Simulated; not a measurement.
# Co3YbB2, PBE: a self-consistent calculation at fixed positions

Program: an electronic-structure code (development build), plane waves with its own PAW datasets. The cell is disordered. It was generated, and needn't be a real material.

## Input

Lengths are in Å, energies in eV and positions fractional. Keys for the starting density, mixing and convergence are left out.

```yaml
crystal:
  lattice:
    - [3.920701, 0.367, 0.005953]
    - [-0.190491, 3.942886, -0.206013]
    - [-0.294971, 0.659765, 4.289703]
  atoms:
    - { symbol: Co, position: [0.722783, 0.011327, 0.945312] }
    - { symbol: Co, position: [0.124188, 0.600693, 0.948298] }
    - { symbol: Co, position: [0.213083, 0.191114, 0.656642] }
    - { symbol: Yb, position: [0.651962, 0.462424, 0.318715] }
    - { symbol: B, position: [0.850437, 0.919448, 0.528759] }
    - { symbol: B, position: [0.198865, 0.910694, 0.274282] }
kpoints:
  mp_grid: { grid: [5, 5, 4], shift: [0.5, 0.5, 0.5] }
magnetization:
  spin_polarized: false
scf:
  occupations: { method: fermi_dirac }
  lower_state_search: "off"
hamiltonian:
  pseudopotentials: { kind: paw }
  xc: pbe
basis:
  ecutwfc: 420
```

## Result

- Free energy: -29481.9723 eV per cell, -4913.6621 eV per atom (its zero depends on the PAW datasets)
- Energy extrapolated to zero smearing: -29481.8231 eV per cell
- Valence electrons: 81
- k-points at the start of the run: 50
- Spin: not polarised

Electrons near each atom are the smooth valence density's integral over a sphere (radii in Å: Co 1.39, Yb 1.40, B 1.15). The spheres may overlap, only waves up to 11 Å⁻¹ are summed, and the values aren't ionic charges.

| Atom | Electrons |
|---|---|
| Co 1 | 17.17 |
| Co 2 | 17.19 |
| Co 3 | 17.33 |
| Yb 4 | 22.71 |
| B 5 | 3.19 |
| B 6 | 2.89 |

Long-wave Fourier components of the smooth valence density, as its integral over the cell times exp(-iG·r), in electrons:

| h k l | d, Å | Re | Im |
|---|---|---|---|
| 0 0 1 | 4.320 | 8.90 | 2.25 |
| 1 0 0 | 3.928 | 1.74 | 5.41 |
| 0 1 0 | 3.927 | -7.25 | -8.26 |
| 0 1 1 | 3.072 | 9.91 | 32.5 |
| 1 0 -1 | 2.992 | -11.5 | -9.29 |
| 1 1 0 | 2.850 | -0.13 | 7.35 |
| 1 0 1 | 2.827 | 26.7 | 16.0 |
| 0 1 -1 | 2.764 | 0.17 | -4.49 |
| 1 -1 0 | 2.709 | 3.65 | -3.19 |
| 1 -1 -1 | 2.421 | -6.25 | 17.4 |
| 1 1 1 | 2.419 | -13.3 | 8.60 |
| 1 1 -1 | 2.341 | 8.54 | 45.0 |
| 1 -1 1 | 2.187 | -34.5 | 16.8 |
| 0 0 2 | 2.160 | 3.74 | 12.9 |

This state isn't known to be the ground state.
